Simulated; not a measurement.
# BeNi, HSE06: a self-consistent calculation at fixed positions

Program: an electronic-structure code (development build), plane waves with its own PAW datasets. The cell is a known structure type with other elements put in, at an estimated volume. It was generated, and needn't be a real material.

## Input

Lengths are in Å, energies in eV and positions fractional. Keys for the starting density, mixing and convergence are left out.

```yaml
crystal:
  lattice:
    - [2.590721, 0.0, 0.0]
    - [0.0, 2.590721, 0.0]
    - [0.0, 0.0, 2.590721]
  atoms:
    - { symbol: Be, position: [0.0, 0.0, 0.0] }
    - { symbol: Ni, position: [0.5, 0.5, 0.5], spin: 2.0 }
kpoints:
  mp_grid: { grid: [7, 7, 7], shift: [0, 0, 0] }
magnetization:
  spin_polarized: true
scf:
  occupations: { method: cold, width: 0.0148 }
hamiltonian:
  pseudopotentials: { kind: paw }
  xc: hse06
basis:
  ecutwfc: 420
```

## Result

- Free energy: -5931.4665 eV per cell, -2965.7332 eV per atom (its zero depends on the PAW datasets)
- Energy extrapolated to zero smearing: -5931.4665 eV per cell
- Valence electrons: 20
- k-points at the start of the run: 20
- Spin: collinear
- Total spin moment of the cell: about 0.2 μB

Electrons near each atom are the smooth valence density's integral over a sphere (radii in Å: Be 1.31, Ni 1.38). The spheres may overlap, only waves up to 11 Å⁻¹ are summed, and the values aren't ionic charges. The spin moments are the program's own, from other spheres that don't overlap.

| Atom | Electrons | Spin moment, μB |
|---|---|---|
| Be 1 | 2.53 | 0.00 |
| Ni 2 | 18.23 | 0.18 |

Long-wave Fourier components of the smooth valence density, as its integral over the cell times exp(-iG·r), in electrons:

| h k l | d, Å | Re | Im |
|---|---|---|---|
| 0 0 1 | 2.591 | -12.2 | 0.00 |
| 0 1 0 | 2.591 | -12.2 | 0.00 |
| 1 0 0 | 2.591 | -12.2 | 0.00 |
| 0 1 1 | 1.832 | 9.66 | 0.00 |
| 0 1 -1 | 1.832 | 9.66 | 0.00 |
| 1 0 1 | 1.832 | 9.66 | 0.00 |
| 1 0 -1 | 1.832 | 9.66 | 0.00 |
| 1 1 0 | 1.832 | 9.68 | 0.00 |
| 1 -1 0 | 1.832 | 9.68 | 0.00 |
| 1 1 1 | 1.496 | -7.87 | 0.00 |
| 1 1 -1 | 1.496 | -7.87 | 0.00 |
| 1 -1 1 | 1.496 | -7.87 | 0.00 |
| 1 -1 -1 | 1.496 | -7.87 | 0.00 |
| 0 0 2 | 1.295 | 6.31 | 0.00 |

This state isn't known to be the ground state.
